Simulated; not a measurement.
# ScAg, a composed functional: a self-consistent calculation at fixed positions

Program: an electronic-structure code (development build), plane waves with its own PAW datasets. The cell is a known structure type with other elements put in, then strained and with its atoms displaced. It was generated, and needn't be a real material.

## Input

Lengths are in Å, energies in eV and positions fractional. Keys for the starting density, mixing and convergence are left out.

```yaml
crystal:
  lattice:
    - [3.372338, -0.012969, 0.040232]
    - [-0.012969, 3.358551, -0.006172]
    - [0.040232, -0.006172, 3.343539]
  atoms:
    - { symbol: Sc, position: [0.556513, 0.509111, 0.518852] }
    - { symbol: Ag, position: [0.02996, 0.998566, 0.96777] }
kpoints:
  mp_grid: { grid: [5, 5, 5], shift: [0.0, 0.5, 0.5] }
magnetization:
  spin_polarized: false
scf:
  occupations: { method: fermi_dirac }
  lower_state_search: "off"
hamiltonian:
  pseudopotentials: { kind: paw }
  xc: { exchange: rpbe, correlation: pbe }
basis:
  ecutwfc: 420
```

## Result

- Free energy: -9739.0591 eV per cell, -4869.5296 eV per atom (its zero depends on the PAW datasets)
- Energy extrapolated to zero smearing: -9739.0236 eV per cell
- Valence electrons: 30
- k-points at the start of the run: 63
- Spin: not polarised

Electrons near each atom are the smooth valence density's integral over a sphere (radii in Å: Sc 1.40, Ag 1.40). The spheres may overlap, only waves up to 11 Å⁻¹ are summed, and the values aren't ionic charges.

| Atom | Electrons |
|---|---|
| Sc 1 | 9.55 |
| Ag 2 | 18.24 |

Long-wave Fourier components of the smooth valence density, as its integral over the cell times exp(-iG·r), in electrons:

| h k l | d, Å | Re | Im |
|---|---|---|---|
| 1 0 0 | 3.372 | 6.95 | -0.14 |
| 0 1 0 | 3.358 | 6.76 | 0.52 |
| 0 0 1 | 3.343 | 6.50 | 3.57 |
| 1 0 1 | 2.403 | 14.8 | -2.16 |
| 1 -1 0 | 2.389 | 14.9 | -3.50 |
| 0 1 -1 | 2.373 | 15.0 | -1.66 |
| 1 1 0 | 2.370 | 14.6 | -3.82 |
| 0 1 1 | 2.365 | 14.8 | 1.27 |
| 1 0 -1 | 2.346 | 14.1 | -5.00 |
| 1 -1 1 | 1.962 | 4.35 | 1.67 |
| 1 1 1 | 1.947 | 4.50 | 2.20 |
| 1 -1 -1 | 1.926 | 3.35 | -2.34 |
| 1 1 -1 | 1.921 | 3.50 | -1.77 |
| 2 0 0 | 1.686 | 8.24 | -4.33 |

This state isn't known to be the ground state.
